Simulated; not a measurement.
# ScRh3, r2SCAN: a self-consistent calculation at fixed positions

Program: an electronic-structure code (development build), plane waves with its own PAW datasets. The cell is strained, with displaced atoms. It was generated, and needn't be a real material.

## Input

Lengths are in Å, energies in eV and positions fractional. Keys for the starting density, mixing and convergence are left out.

```yaml
crystal:
  lattice:
    - [3.814835, 0.009712, -0.03175]
    - [0.009712, 3.852731, 0.08734]
    - [-0.03175, 0.08734, 4.043854]
  atoms:
    - { symbol: Sc, position: [0.988788, 0.966544, 0.941741] }
    - { symbol: Rh, position: [0.003167, 0.470153, 0.552837] }
    - { symbol: Rh, position: [0.477496, 0.00267, 0.487316] }
    - { symbol: Rh, position: [0.485529, 0.506267, 0.007052] }
kpoints:
  mp_grid: { grid: [5, 5, 5], shift: [0.5, 0.0, 0.0] }
magnetization:
  spin_polarized: false
scf:
  occupations: { method: fermi_dirac, width: 0.073 }
  lower_state_search: "off"
hamiltonian:
  pseudopotentials: { kind: paw }
  xc: r2scan
basis:
  ecutwfc: 500
```

## Result

- Free energy: -21388.3176 eV per cell, -5347.0794 eV per atom (its zero depends on the PAW datasets)
- Energy extrapolated to zero smearing: -21388.2870 eV per cell
- Valence electrons: 62
- k-points at the start of the run: 63
- Spin: not polarised

Electrons near each atom are the smooth valence density's integral over a sphere (radii in Å: Sc 1.40, Rh 1.40). The spheres may overlap, only waves up to 11 Å⁻¹ are summed, and the values aren't ionic charges.

| Atom | Electrons |
|---|---|
| Sc 1 | 10.05 |
| Rh 2 | 16.51 |
| Rh 3 | 16.43 |
| Rh 4 | 16.43 |

Long-wave Fourier components of the smooth valence density, as the integral over the cell of the density times exp(-iG·r), in electrons:

| h k l | d, Å | Re | Im |
|---|---|---|---|
| 0 0 1 | 4.040 | -4.97 | 5.51 |
| 0 1 0 | 3.850 | -5.04 | -0.47 |
| 1 0 0 | 3.814 | -4.92 | -2.65 |
| 0 1 1 | 2.851 | -5.25 | 2.08 |
| 1 0 -1 | 2.797 | -3.84 | -5.62 |
| 1 0 1 | 2.751 | -4.25 | 7.66 |
| 0 1 -1 | 2.728 | -5.36 | 4.89 |
| 1 1 0 | 2.717 | -4.06 | -0.76 |
| 1 -1 0 | 2.702 | -3.82 | 0.94 |
| 1 -1 -1 | 2.292 | 28.2 | 0.71 |
| 1 1 1 | 2.276 | 27.5 | 3.24 |
| 1 1 -1 | 2.235 | 27.0 | 4.44 |
| 1 -1 1 | 2.203 | 26.1 | -0.45 |
| 0 0 2 | 2.020 | 21.8 | -0.95 |

This state isn't known to be the ground state.
